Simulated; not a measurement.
# Tb2Rh4Si4, r2SCAN: a self-consistent calculation at fixed positions

Program: an electronic-structure code (development build), plane waves with its own PAW datasets. The cell matches entry 1538568 of the Crystallography Open Database, at 0.993 times its volume per atom.

## Input

Lengths are in Å, energies in eV and positions fractional. Keys for the starting density, mixing and convergence are left out.

```yaml
crystal:
  lattice:
    - [0.0, 0.0, 9.92676812]
    - [4.0205905, 0.0, 0.0]
    - [0.0, 4.0205905, 0.0]
  atoms:
    - { symbol: Tb, position: [0.0, 0.0, 0.0] }
    - { symbol: Tb, position: [0.5, 0.5, 0.5] }
    - { symbol: Rh, position: [0.25, 0.0, 0.5] }
    - { symbol: Rh, position: [0.75, 0.5, 0.0] }
    - { symbol: Rh, position: [0.25, 0.5, 0.0] }
    - { symbol: Rh, position: [0.75, 0.0, 0.5] }
    - { symbol: Si, position: [0.38, 0.0, 0.0] }
    - { symbol: Si, position: [0.88, 0.5, 0.5] }
    - { symbol: Si, position: [0.12, 0.5, 0.5] }
    - { symbol: Si, position: [0.62, 0.0, 0.0] }
kpoints:
  mp_grid: { grid: [2, 5, 5], shift: [0.0, 0.0, 0.0] }
magnetization:
  spin_polarized: true
scf:
  occupations: { method: fermi_dirac }
hamiltonian:
  pseudopotentials: { kind: paw }
  xc: r2scan
basis:
  ecutwfc: 500
```

## Result

- Free energy: -48143.0466 eV per cell, -4814.3047 eV per atom (its zero depends on the PAW datasets)
- Energy extrapolated to zero smearing: -48142.9760 eV per cell
- Valence electrons: 122
- k-points at the start of the run: 26 (the crystal's symmetry wasn't imposed)
- Spin: collinear
- Total spin moment of the cell: about 0.0 μB

Electrons near each atom are the smooth valence density's integral over a sphere (radii in Å: Tb 1.40, Rh 1.40, Si 1.40). The spheres may overlap, only waves up to 11 Å⁻¹ are summed, and the values aren't ionic charges. The spin moments are the program's own, from other spheres that don't overlap.

| Atom | Electrons | Spin moment, μB |
|---|---|---|
| Tb 1 | 16.72 | -6.06 |
| Tb 2 | 16.72 | 6.06 |
| Rh 3 | 16.63 | -0.01 |
| Rh 4 | 16.63 | 0.01 |
| Rh 5 | 16.63 | 0.01 |
| Rh 6 | 16.63 | -0.01 |
| Si 7 | 3.97 | 0.00 |
| Si 8 | 3.97 | 0.00 |
| Si 9 | 3.97 | 0.00 |
| Si 10 | 3.97 | 0.00 |

Long-wave Fourier components of the smooth valence density, as its integral over the cell times exp(-iG·r), in electrons:

| h k l | d, Å | Re | Im |
|---|---|---|---|
| 2 0 0 | 4.963 | -25.7 | 0.00 |
| 1 0 1 | 3.727 | 21.5 | 0.00 |
| 1 0 -1 | 3.727 | 21.5 | 0.00 |
| 1 1 0 | 3.727 | 21.5 | 0.00 |
| 1 -1 0 | 3.727 | 21.5 | 0.00 |
| 0 1 1 | 2.843 | -15.4 | 0.00 |
| 0 1 -1 | 2.843 | -15.4 | 0.00 |
| 3 0 1 | 2.555 | 21.5 | 0.00 |
| 3 0 -1 | 2.555 | 21.5 | 0.00 |
| 3 1 0 | 2.555 | 21.5 | 0.00 |
| 3 -1 0 | 2.555 | 21.5 | 0.00 |
| 4 0 0 | 2.482 | 52.6 | 0.00 |
| 2 1 1 | 2.467 | 54.7 | 0.00 |
| 2 1 -1 | 2.467 | 54.7 | 0.00 |

This state isn't known to be the ground state. An open f shell has many self-consistent states, and a run often ends in a higher one.
